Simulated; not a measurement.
# H2LuB2, PBE: a self-consistent calculation at fixed positions

Program: an electronic-structure code (development build), plane waves with its own PAW datasets. The cell is a known structure type with other elements put in, then strained and with its atoms displaced. It was generated, and needn't be a real material.

## Input

Lengths are in Å, energies in eV and positions fractional. Keys for the starting density, mixing and convergence are left out.

```yaml
crystal:
  lattice:
    - [-0.000609, 3.360822, 0.001679]
    - [3.356974, -0.000609, -0.00442]
    - [1.684048, 1.677878, -4.458471]
  atoms:
    - { symbol: H, position: [0.765245, 0.274887, 0.504043] }
    - { symbol: H, position: [0.262063, 0.737997, 0.459469] }
    - { symbol: Lu, position: [0.968926, 0.013844, 0.005524] }
    - { symbol: B, position: [0.313854, 0.351032, 0.257596] }
    - { symbol: B, position: [0.614251, 0.63387, 0.733659] }
kpoints:
  mp_grid: { grid: [6, 6, 4], shift: [0.0, 0.5, 0.0] }
magnetization:
  spin_polarized: false
scf:
  occupations: { method: fermi_dirac }
  lower_state_search: "off"
hamiltonian:
  pseudopotentials: { kind: paw }
  xc: pbe
basis:
  ecutwfc: 420
```

## Result

- Free energy: -15071.6155 eV per cell, -3014.3231 eV per atom (its zero depends on the PAW datasets)
- Energy extrapolated to zero smearing: -15071.5769 eV per cell
- Valence electrons: 33
- k-points at the start of the run: 72
- Spin: not polarised

Electrons near each atom are the smooth valence density's integral over a sphere (radii in Å: H 0.66, Lu 1.40, B 1.15). The spheres may overlap, only waves up to 11 Å⁻¹ are summed, and the values aren't ionic charges.

| Atom | Electrons |
|---|---|
| H 1 | 0.52 |
| H 2 | 0.51 |
| Lu 3 | 23.01 |
| B 4 | 2.48 |
| B 5 | 2.41 |

Long-wave Fourier components of the smooth valence density, as its integral over the cell times exp(-iG·r), in electrons:

| h k l | d, Å | Re | Im |
|---|---|---|---|
| 0 0 1 | 4.457 | 18.8 | -0.91 |
| 1 0 0 | 3.146 | 15.7 | 3.04 |
| 0 1 1 | 3.144 | 15.7 | -2.29 |
| 1 0 1 | 3.144 | 15.1 | 2.26 |
| 0 1 0 | 3.139 | 15.6 | -1.64 |
| 1 -1 0 | 2.376 | 14.5 | 4.37 |
| 1 1 1 | 2.375 | 15.0 | 1.56 |
| 0 0 2 | 2.228 | 13.4 | -0.85 |
| 0 1 2 | 2.228 | 14.3 | -2.12 |
| 1 0 -1 | 2.227 | 14.7 | 3.35 |
| 1 0 2 | 2.225 | 14.9 | 2.02 |
| 0 1 -1 | 2.222 | 14.9 | -0.70 |
| 1 -1 -1 | 2.099 | 13.2 | 3.95 |
| 1 1 2 | 2.097 | 14.0 | 0.64 |

This state isn't known to be the ground state.
